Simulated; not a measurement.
# TbAu2In, PBE: a self-consistent calculation at fixed positions

Program: an electronic-structure code (development build), plane waves with its own PAW datasets. The cell is a known structure type with other elements put in, at an estimated volume. It was generated, and needn't be a real material.

## Input

Lengths are in Å, energies in eV and positions fractional. Keys for the starting density, mixing and convergence are left out.

```yaml
crystal:
  lattice:
    - [0.0, 3.448595, 3.448595]
    - [3.448595, 0.0, 3.448595]
    - [3.448595, 3.448595, 0.0]
  atoms:
    - { symbol: Tb, position: [0.5, 0.5, 0.5] }
    - { symbol: Au, position: [0.25, 0.25, 0.25] }
    - { symbol: Au, position: [0.75, 0.75, 0.75] }
    - { symbol: In, position: [0.0, 0.0, 0.0] }
kpoints:
  mp_grid: { grid: [5, 5, 5], shift: [0.0, 0.0, 0.0] }
magnetization:
  spin_polarized: false
scf:
  occupations: { method: fermi_dirac }
  lower_state_search: "off"
hamiltonian:
  pseudopotentials: { kind: paw }
  xc: pbe
basis:
  ecutwfc: 420
```

## Result

- Free energy: -41837.7995 eV per cell, -10459.4499 eV per atom (its zero depends on the PAW datasets)
- Energy extrapolated to zero smearing: -41837.3699 eV per cell
- Valence electrons: 70
- k-points at the start of the run: 10
- Spin: not polarised

Electrons near each atom are the smooth valence density's integral over a sphere (radii in Å: Tb 1.40, Au 1.40, In 1.40). The spheres may overlap, only waves up to 11 Å⁻¹ are summed, and the values aren't ionic charges.

| Atom | Electrons |
|---|---|
| Tb 1 | 16.95 |
| Au 2 | 17.90 |
| Au 3 | 17.90 |
| In 4 | 11.48 |

Long-wave Fourier components of the smooth valence density, as its integral over the cell times exp(-iG·r), in electrons:

| h k l | d, Å | Re | Im |
|---|---|---|---|
| 0 0 1 | 3.982 | -4.68 | 0.00 |
| 0 1 0 | 3.982 | -4.68 | 0.00 |
| 1 0 0 | 3.982 | -4.68 | 0.00 |
| 1 1 1 | 3.982 | -4.68 | 0.00 |
| 0 1 1 | 3.449 | -4.91 | 0.00 |
| 1 0 1 | 3.449 | -4.91 | 0.00 |
| 1 1 0 | 3.449 | -4.91 | 0.00 |
| 0 1 -1 | 2.438 | 34.6 | 0.00 |
| 1 0 -1 | 2.438 | 34.6 | 0.00 |
| 1 1 2 | 2.438 | 34.6 | 0.00 |
| 1 2 1 | 2.438 | 34.6 | 0.00 |
| 1 -1 0 | 2.438 | 34.6 | 0.00 |
| 2 1 1 | 2.438 | 34.6 | 0.00 |
| 0 1 2 | 2.080 | -3.12 | 0.00 |

This state isn't known to be the ground state.
